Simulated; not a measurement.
# Br2F7Rb2, a composed functional: a self-consistent calculation at fixed positions

Program: an electronic-structure code (development build), plane waves with its own PAW datasets. The cell is a crystal's, with a point defect. It was generated, and needn't be a real material.

## Input

Lengths are in Å, energies in eV and positions fractional. Keys for the starting density, mixing and convergence are left out.

```yaml
crystal:
  lattice:
    - [0.141423, 6.0321, -0.142218]
    - [6.661163, 0.141423, 0.062515]
    - [3.344748, 3.215398, -5.803501]
  atoms:
    - { symbol: Br, position: [0.480578, 0.018215, 0.011294] }
    - { symbol: Br, position: [0.000504, 0.508731, 0.012026] }
    - { symbol: F, position: [0.731056, 0.268562, 0.788918] }
    - { symbol: F, position: [0.28865, 0.443058, 0.761557] }
    - { symbol: F, position: [0.452406, 0.977352, 0.758345] }
    - { symbol: F, position: [0.956804, 0.764994, 0.765699] }
    - { symbol: F, position: [0.229159, 0.751299, 0.229258] }
    - { symbol: F, position: [0.044069, 0.253537, 0.215326] }
    - { symbol: F, position: [0.549188, 0.017234, 0.21096] }
    - { symbol: Rb, position: [0.011377, 0.99972, 0.971412] }
    - { symbol: Rb, position: [0.495624, 0.512564, 0.989143] }
kpoints:
  mp_grid: { grid: [4, 3, 3], shift: [0.0, 0.0, 0.0] }
magnetization:
  spin_polarized: false
scf:
  occupations: { method: tetrahedron }
  lower_state_search: "off"
hamiltonian:
  pseudopotentials: { kind: paw }
  xc: { exchange: { rpbe: 0.19, slater: 0.81 }, correlation: lda }
basis:
  ecutwfc: 420
```

## Result

- Free energy: -17421.4184 eV per cell, -1583.7653 eV per atom (its zero depends on the PAW datasets)
- Valence electrons: 81
- k-points at the start of the run: 19
- Spin: not polarised

Electrons near each atom are the smooth valence density's integral over a sphere (radii in Å: Br 1.40, F 0.96, Rb 1.40). The spheres may overlap, only waves up to 11 Å⁻¹ are summed, and the values aren't ionic charges.

| Atom | Electrons |
|---|---|
| Br 1 | 7.32 |
| Br 2 | 6.48 |
| F 3 | 6.72 |
| F 4 | 6.59 |
| F 5 | 6.64 |
| F 6 | 6.63 |
| F 7 | 6.69 |
| F 8 | 6.70 |
| F 9 | 6.76 |
| Rb 10 | 7.56 |
| Rb 11 | 7.54 |

Long-wave Fourier components of the smooth valence density, as its integral over the cell times exp(-iG·r), in electrons:

| h k l | d, Å | Re | Im |
|---|---|---|---|
| 0 1 0 | 5.815 | 6.56 | -1.70 |
| 0 0 1 | 5.758 | 31.0 | 7.98 |
| 0 1 1 | 5.711 | 1.64 | -6.66 |
| 1 0 1 | 5.442 | -5.93 | -3.48 |
| 1 0 0 | 5.238 | -1.24 | -7.62 |
| 1 1 1 | 4.570 | -8.91 | 1.60 |
| 1 -1 0 | 4.368 | -13.7 | 2.30 |
| 1 1 2 | 3.617 | 2.95 | -0.01 |
| 1 -1 1 | 3.562 | 8.93 | 5.70 |
| 1 1 0 | 3.543 | 0.95 | 6.23 |
| 1 -1 -1 | 3.403 | -8.12 | -5.47 |
| 0 1 -1 | 3.356 | 0.50 | 3.25 |
| 0 2 1 | 3.328 | 4.79 | 4.28 |
| 1 0 2 | 3.308 | -2.25 | 6.19 |

This state isn't known to be the ground state.
